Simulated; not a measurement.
# Ag2SeCl2, PBE: a self-consistent calculation at fixed positions

Program: an electronic-structure code (development build), plane waves with its own PAW datasets. The cell is a known structure type with other elements put in, at an estimated volume. It was generated, and needn't be a real material.

## Input

Lengths are in Å, energies in eV and positions fractional. Keys for the starting density, mixing and convergence are left out.

```yaml
crystal:
  lattice:
    - [0.0, 4.298836, 0.0]
    - [4.298836, 0.0, 0.0]
    - [2.149418, 2.149418, -5.742091]
  atoms:
    - { symbol: Ag, position: [0.75, 0.25, 0.5] }
    - { symbol: Ag, position: [0.25, 0.75, 0.5] }
    - { symbol: Se, position: [0.0, 0.0, 0.0] }
    - { symbol: Cl, position: [0.378, 0.378, 0.244] }
    - { symbol: Cl, position: [0.622, 0.622, 0.756] }
kpoints:
  mp_grid: { grid: [5, 5, 3], shift: [0.0, 0.0, 0.5] }
magnetization:
  spin_polarized: false
scf:
  occupations: { method: cold, width: 0.0242 }
  lower_state_search: "off"
hamiltonian:
  pseudopotentials: { kind: paw }
  xc: pbe
basis:
  ecutwfc: 420
```

## Result

- Free energy: -22807.7996 eV per cell, -4561.5599 eV per atom (its zero depends on the PAW datasets)
- Energy extrapolated to zero smearing: -22807.7998 eV per cell
- Valence electrons: 68
- k-points at the start of the run: 24
- Spin: not polarised

Electrons near each atom are the smooth valence density's integral over a sphere (radii in Å: Ag 1.40, Se 1.40, Cl 1.28). The spheres may overlap, only waves up to 11 Å⁻¹ are summed, and the values aren't ionic charges.

| Atom | Electrons |
|---|---|
| Ag 1 | 17.98 |
| Ag 2 | 17.98 |
| Se 3 | 14.57 |
| Cl 4 | 6.19 |
| Cl 5 | 6.19 |

Long-wave Fourier components of the smooth valence density, as its integral over the cell times exp(-iG·r), in electrons:

| h k l | d, Å | Re | Im |
|---|---|---|---|
| 0 0 1 | 5.742 | -18.9 | 0.00 |
| 0 1 0 | 4.026 | 5.83 | 0.00 |
| 0 1 1 | 4.026 | 5.82 | 0.00 |
| 1 0 0 | 4.026 | 5.83 | 0.00 |
| 1 0 1 | 4.026 | 5.82 | 0.00 |
| 1 1 1 | 3.040 | -7.49 | 0.00 |
| 1 -1 0 | 3.040 | -7.49 | 0.00 |
| 0 0 2 | 2.871 | 28.4 | 0.00 |
| 0 1 2 | 2.859 | 14.7 | 0.00 |
| 0 1 -1 | 2.859 | 14.7 | 0.00 |
| 1 0 2 | 2.859 | 14.7 | 0.00 |
| 1 0 -1 | 2.859 | 14.7 | 0.00 |
| 1 1 0 | 2.687 | 33.4 | 0.00 |
| 1 1 2 | 2.687 | 33.4 | 0.00 |

This state isn't known to be the ground state.
